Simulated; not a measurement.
# Mg2Pd2, HSE06: a self-consistent calculation at fixed positions

Program: an electronic-structure code (development build), plane waves with its own PAW datasets. The cell is a crystal's, with a point defect. It was generated, and needn't be a real material.

## Input

Lengths are in Å, energies in eV and positions fractional. Keys for the starting density, mixing and convergence are left out.

```yaml
crystal:
  lattice:
    - [3.298148, 0.043037, -3.267879]
    - [0.022722, 3.209822, -0.020315]
    - [3.038543, 0.002407, 3.008275]
  atoms:
    - { symbol: Mg, position: [0.968881, 0.964074, 0.032914] }
    - { symbol: Pd, position: [0.534087, 0.911877, 0.529493] }
    - { symbol: Mg, position: [0.039655, 0.484991, 0.517677] }
    - { symbol: Pd, position: [0.486302, 0.576395, 0.025518] }
kpoints:
  mp_grid: { grid: [3, 4, 3], shift: [0, 0, 0] }
magnetization:
  spin_polarized: false
scf:
  occupations: { method: fermi_dirac }
hamiltonian:
  pseudopotentials: { kind: paw }
  xc: hse06
basis:
  ecutwfc: 420
```

## Result

The hybrid ran on the mesh above. Its free energy and density were then corrected to a 4×6×4 mesh, by adding the change that a PBE run showed between the two meshes.

- Free energy: -17799.4786 eV per cell, -4449.8696 eV per atom (its zero depends on the PAW datasets)
- Valence electrons: 56
- k-points at the start of the run: 19
- Spin: not polarised

Electrons near each atom are the smooth valence density's integral over a sphere (radii in Å: Mg 1.40, Pd 1.40). The spheres may overlap, only waves up to 11 Å⁻¹ are summed, and the values aren't ionic charges.

| Atom | Electrons |
|---|---|
| Mg 1 | 9.19 |
| Pd 2 | 17.52 |
| Mg 3 | 9.16 |
| Pd 4 | 17.53 |

Long-wave Fourier components of the smooth valence density, as its integral over the cell times exp(-iG·r), in electrons:

| h k l | d, Å | Re | Im |
|---|---|---|---|
| 1 0 0 | 4.642 | -13.2 | 1.46 |
| 0 0 1 | 4.276 | -0.06 | -0.42 |
| 0 1 0 | 3.209 | -0.60 | 13.1 |
| 1 0 1 | 3.160 | -0.47 | -1.38 |
| 1 0 -1 | 3.130 | -0.15 | 0.51 |
| 1 1 0 | 2.663 | -0.72 | -3.72 |
| 1 -1 0 | 2.617 | 1.67 | 14.7 |
| 0 1 1 | 2.568 | -4.43 | 2.43 |
| 0 1 -1 | 2.566 | -4.70 | 0.46 |
| 2 0 0 | 2.321 | 28.3 | -2.80 |
| 1 1 1 | 2.267 | 28.1 | -3.59 |
| 1 1 -1 | 2.254 | 27.2 | 5.69 |
| 1 -1 1 | 2.237 | 24.4 | -7.76 |
| 1 -1 -1 | 2.228 | 25.6 | 0.65 |

This state isn't known to be the ground state.
